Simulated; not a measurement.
# O8Cu2Cr4, r2SCAN: a self-consistent calculation at fixed positions

Program: an electronic-structure code (development build), plane waves with its own PAW datasets. The cell is a slab in vacuum. It was generated, and needn't be a real material.

## Input

Lengths are in Å, energies in eV and positions fractional. Keys for the starting density, mixing and convergence are left out.

```yaml
crystal:
  lattice:
    - [10.038443, 0.0, 0.0]
    - [-1.244343, 5.754764, 0.0]
    - [0.0, 0.0, 19.36948764]
  atoms:
    - { symbol: O, position: [0.658744, 0.115624, 0.4518284] }
    - { symbol: O, position: [0.116974, 0.56256, 0.43883453] }
    - { symbol: O, position: [0.586256, 0.820099, 0.56116547] }
    - { symbol: O, position: [0.383714, 0.01209, 0.50463118] }
    - { symbol: O, position: [0.853005, 0.427983, 0.51340867] }
    - { symbol: O, position: [0.890589, 0.985437, 0.51147654] }
    - { symbol: O, position: [0.381908, 0.527488, 0.49972195] }
    - { symbol: O, position: [0.098323, 0.318271, 0.55757072] }
    - { symbol: Cu, position: [0.18505, 0.885161, 0.48646256] }
    - { symbol: Cu, position: [0.819868, 0.704062, 0.45579294] }
    - { symbol: Cr, position: [0.733474, 0.129715, 0.54705198] }
    - { symbol: Cr, position: [0.995495, 0.284444, 0.46600456] }
    - { symbol: Cr, position: [0.507098, 0.804239, 0.46418468] }
    - { symbol: Cr, position: [0.517828, 0.314754, 0.47866225] }
kpoints:
  mp_grid: { grid: [2, 3, 1], shift: [0.5, 0.5, 0.0] }
magnetization:
  spin_polarized: false
scf:
  occupations: { method: fermi_dirac }
  lower_state_search: "off"
hamiltonian:
  pseudopotentials: { kind: paw }
  xc: r2scan
efield:
  axis: 3
  dipole_correction: true
basis:
  ecutwfc: 500
```

## Result

- Free energy: -31319.6018 eV per cell, -2237.1144 eV per atom (its zero depends on the PAW datasets)
- Energy extrapolated to zero smearing: -31319.2630 eV per cell
- Valence electrons: 142
- k-points at the start of the run: 3
- Spin: not polarised

Electrons near each atom are the smooth valence density's integral over a sphere (radii in Å: O 0.95, Cu 1.40, Cr 1.40). The spheres may overlap, only waves up to 11 Å⁻¹ are summed, and the values aren't ionic charges.

| Atom | Electrons |
|---|---|
| O 1 | 5.58 |
| O 2 | 5.49 |
| O 3 | 5.44 |
| O 4 | 5.53 |
| O 5 | 5.56 |
| O 6 | 5.57 |
| O 7 | 5.46 |
| O 8 | 5.30 |
| Cu 9 | 18.08 |
| Cu 10 | 18.24 |
| Cr 11 | 13.25 |
| Cr 12 | 13.37 |
| Cr 13 | 13.26 |
| Cr 14 | 13.00 |

Long-wave Fourier components of the smooth valence density, as its integral over the cell times exp(-iG·r), in electrons:

| h k l | d, Å | Re | Im |
|---|---|---|---|
| 0 0 1 | 19.369 | -137 | -9.02 |
| 1 0 0 | 9.812 | 0.87 | 16.3 |
| 0 0 2 | 9.685 | 123 | 17.3 |
| 1 0 1 | 8.753 | -1.31 | -16.7 |
| 1 0 -1 | 8.753 | -0.02 | -13.4 |
| 1 0 2 | 6.893 | 1.26 | 14.3 |
| 1 0 -2 | 6.893 | -1.09 | 8.62 |
| 0 0 3 | 6.457 | -101 | -24.2 |
| 0 1 0 | 5.755 | 12.4 | 4.98 |
| 0 1 1 | 5.516 | -6.03 | -0.89 |
| 0 1 -1 | 5.516 | -18.6 | -8.58 |
| 1 -1 0 | 5.497 | -14.5 | 6.35 |
| 1 0 3 | 5.394 | -0.76 | -9.52 |
| 1 0 -3 | 5.394 | 2.28 | -2.74 |

This state isn't known to be the ground state.
